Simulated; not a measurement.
# ScSe, LDA: a self-consistent calculation at fixed positions

Program: an electronic-structure code (development build), plane waves with its own PAW datasets. The cell is a known structure type with other elements put in, then strained and with its atoms displaced. It was generated, and needn't be a real material.

## Input

Lengths are in Å, energies in eV and positions fractional. Keys for the starting density, mixing and convergence are left out.

```yaml
crystal:
  lattice:
    - [-0.01959, 2.711729, 2.708397]
    - [2.738471, -0.022412, 2.711219]
    - [2.710473, 2.686553, 0.005586]
  atoms:
    - { symbol: Sc, position: [0.953081, 0.957544, 0.128907] }
    - { symbol: Se, position: [0.526214, 0.483819, 0.520393] }
kpoints:
  mp_grid: { grid: [6, 6, 6], shift: [0.0, 0.0, 0.0] }
magnetization:
  spin_polarized: false
scf:
  occupations: { method: tetrahedron }
  lower_state_search: "off"
hamiltonian:
  pseudopotentials: { kind: paw }
  xc: lda
basis:
  ecutwfc: 420
```

## Result

- Free energy: -7475.3487 eV per cell, -3737.6743 eV per atom (its zero depends on the PAW datasets)
- Valence electrons: 27
- k-points at the start of the run: 112
- Spin: not polarised

Electrons near each atom are the smooth valence density's integral over a sphere (radii in Å: Sc 1.40, Se 1.40). The spheres may overlap, only waves up to 11 Å⁻¹ are summed, and the values aren't ionic charges.

| Atom | Electrons |
|---|---|
| Sc 1 | 9.74 |
| Se 2 | 15.32 |

Long-wave Fourier components of the smooth valence density, as the integral over the cell of the density times exp(-iG·r), in electrons:

| h k l | d, Å | Re | Im |
|---|---|---|---|
| 0 1 0 | 3.158 | -4.86 | 0.61 |
| 1 0 0 | 3.153 | -4.80 | 3.82 |
| 1 1 1 | 3.123 | -4.67 | 0.52 |
| 0 0 1 | 3.115 | -6.61 | -3.38 |
| 0 1 1 | 2.734 | 15.2 | -3.31 |
| 1 0 1 | 2.710 | 14.8 | -5.80 |
| 1 1 0 | 2.707 | 15.0 | 2.45 |
| 1 -1 0 | 1.942 | 11.2 | -1.89 |
| 1 2 1 | 1.927 | 11.3 | -0.60 |
| 1 0 -1 | 1.921 | 9.21 | 3.16 |
| 2 1 1 | 1.916 | 10.8 | -2.43 |
| 0 1 -1 | 1.914 | 9.08 | 5.06 |
| 1 1 2 | 1.908 | 8.93 | -5.66 |
| 0 2 1 | 1.655 | -3.39 | -1.23 |

This state isn't known to be the ground state.
